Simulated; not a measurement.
# KCl2CN, PBE: a self-consistent calculation at fixed positions

Program: an electronic-structure code (development build), plane waves with its own PAW datasets. The system is an isolated atom, molecule or cluster in a periodic box.

## Input

Lengths are in Å, energies in eV and positions fractional. Keys for the starting density, mixing and convergence are left out.

```yaml
crystal:
  lattice:
    - [12.924782, 0.0, 0.0]
    - [0.0, 16.431908, 0.0]
    - [0.0, 0.0, 16.571762]
  atoms:
    - { symbol: K, position: [0.436570601, 0.508958524, 0.518015521] }
    - { symbol: Cl, position: [0.563429399, 0.550612494, 0.659506337] }
    - { symbol: Cl, position: [0.502718348, 0.343391638, 0.467480763] }
    - { symbol: C, position: [0.494868774, 0.61276254, 0.39113881] }
    - { symbol: "N", position: [0.518773381, 0.656608362, 0.340493663] }
kpoints:
  mp_grid: { grid: [1, 1, 1], shift: [0.0, 0.0, 0.0] }
magnetization:
  spin_polarized: false
scf:
  occupations: { method: fermi_dirac }
  lower_state_search: "off"
hamiltonian:
  pseudopotentials: { kind: paw }
  xc: pbe
basis:
  ecutwfc: 420
```

## Result

- Free energy: -4328.9988 eV per cell, -865.7998 eV per atom (its zero depends on the PAW datasets)
- Energy extrapolated to zero smearing: -4328.7349 eV per cell
- Valence electrons: 32
- k-points at the start of the run: 1
- Spin: not polarised

Electrons near each atom are the smooth valence density's integral over a sphere (radii in Å: K 1.40, Cl 1.28, C 1.06, N 1.02). The spheres may overlap, only waves up to 11 Å⁻¹ are summed, and the values aren't ionic charges.

| Atom | Electrons |
|---|---|
| K 1 | 7.82 |
| Cl 2 | 5.96 |
| Cl 3 | 5.95 |
| C 4 | 4.49 |
| N 5 | 5.20 |

Long-wave Fourier components of the smooth valence density, as its integral over the cell times exp(-iG·r), in electrons:

| h k l | d, Å | Re | Im |
|---|---|---|---|
| 0 0 1 | 16.572 | -24.6 | -1.41 |
| 0 1 0 | 16.432 | -24.6 | 3.66 |
| 1 0 0 | 12.925 | -29.7 | 0.14 |
| 0 1 1 | 11.668 | 21.1 | -1.64 |
| 0 1 -1 | 11.668 | 16.9 | 1.15 |
| 1 0 1 | 10.192 | 21.5 | 3.20 |
| 1 0 -1 | 10.192 | 24.3 | -0.59 |
| 1 1 0 | 10.159 | 21.7 | -3.08 |
| 1 -1 0 | 10.159 | 23.6 | 3.65 |
| 1 1 1 | 8.661 | -17.9 | -0.83 |
| 1 1 -1 | 8.661 | -16.4 | -1.90 |
| 1 -1 1 | 8.661 | -14.2 | -0.50 |
| 1 -1 -1 | 8.661 | -21.6 | -2.83 |
| 0 0 2 | 8.286 | 9.52 | 3.01 |

This state isn't known to be the ground state.
